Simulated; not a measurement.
# F12Yb4, r2SCAN: a self-consistent calculation at fixed positions

Program: an electronic-structure code (development build), plane waves with its own PAW datasets. The cell is strained, with displaced atoms. It was generated, and needn't be a real material.

## Input

Lengths are in Å, energies in eV and positions fractional. Keys for the starting density, mixing and convergence are left out.

```yaml
crystal:
  lattice:
    - [5.981537, -0.02368, -0.050656]
    - [-0.025839, 6.655814, -0.015475]
    - [-0.036098, -0.010106, 4.305776]
  atoms:
    - { symbol: F, position: [0.040555, 0.242698, 0.897352] }
    - { symbol: F, position: [0.445849, 0.749918, 0.396086] }
    - { symbol: F, position: [0.519668, 0.240727, 0.570365] }
    - { symbol: F, position: [0.957783, 0.747457, 0.082539] }
    - { symbol: F, position: [0.176666, 0.06483, 0.365072] }
    - { symbol: F, position: [0.321489, 0.937848, 0.843234] }
    - { symbol: F, position: [0.680955, 0.43447, 0.124376] }
    - { symbol: F, position: [0.814539, 0.562095, 0.626771] }
    - { symbol: F, position: [0.839348, 0.942204, 0.615052] }
    - { symbol: F, position: [0.661444, 0.055018, 0.141415] }
    - { symbol: F, position: [0.335646, 0.583542, 0.859555] }
    - { symbol: F, position: [0.156231, 0.433651, 0.343257] }
    - { symbol: Yb, position: [0.382176, 0.254064, 0.051258] }
    - { symbol: Yb, position: [0.125842, 0.743578, 0.530642] }
    - { symbol: Yb, position: [0.878736, 0.248033, 0.414055] }
    - { symbol: Yb, position: [0.638706, 0.741257, 0.974147] }
kpoints:
  mp_grid: { grid: [3, 3, 4], shift: [0.0, 0.5, 0.5] }
magnetization:
  spin_polarized: false
scf:
  occupations: { method: fermi_dirac }
  lower_state_search: standard
hamiltonian:
  pseudopotentials: { kind: paw }
  xc: r2scan
basis:
  ecutwfc: 500
```

## Result

- Free energy: -64967.3584 eV per cell, -4060.4599 eV per atom (its zero depends on the PAW datasets)
- Energy extrapolated to zero smearing: -64966.7973 eV per cell
- Valence electrons: 180
- k-points at the start of the run: 18
- Spin: not polarised

Electrons near each atom are the smooth valence density's integral over a sphere (radii in Å: F 0.96, Yb 1.40). The spheres may overlap, only waves up to 11 Å⁻¹ are summed, and the values aren't ionic charges.

| Atom | Electrons |
|---|---|
| F 1 | 6.80 |
| F 2 | 6.83 |
| F 3 | 6.79 |
| F 4 | 6.86 |
| F 5 | 6.82 |
| F 6 | 6.80 |
| F 7 | 6.86 |
| F 8 | 6.81 |
| F 9 | 6.80 |
| F 10 | 6.84 |
| F 11 | 6.83 |
| F 12 | 6.85 |
| Yb 13 | 22.11 |
| Yb 14 | 22.25 |
| Yb 15 | 22.20 |
| Yb 16 | 22.29 |

Long-wave Fourier components of the smooth valence density, as the integral over the cell of the density times exp(-iG·r), in electrons:

| h k l | d, Å | Re | Im |
|---|---|---|---|
| 0 1 0 | 6.656 | -1.01 | 0.48 |
| 1 0 0 | 5.981 | 1.14 | 0.34 |
| 1 -1 0 | 4.466 | 0.84 | -2.24 |
| 1 1 0 | 4.431 | -0.31 | -0.54 |
| 0 0 1 | 4.305 | 0.76 | -10.1 |
| 0 1 -1 | 3.623 | 20.2 | -0.94 |
| 0 1 1 | 3.607 | -25.3 | -0.16 |
| 1 0 -1 | 3.522 | -45.8 | 6.10 |
| 1 0 1 | 3.466 | -38.2 | 2.71 |
| 0 2 0 | 3.328 | -60.0 | -4.76 |
| 1 -1 -1 | 3.114 | 36.3 | -3.55 |
| 1 1 -1 | 3.112 | -37.3 | -1.39 |
| 1 -1 1 | 3.085 | 43.8 | 3.27 |
| 1 1 1 | 3.064 | -38.2 | -1.72 |

This state isn't known to be the ground state.
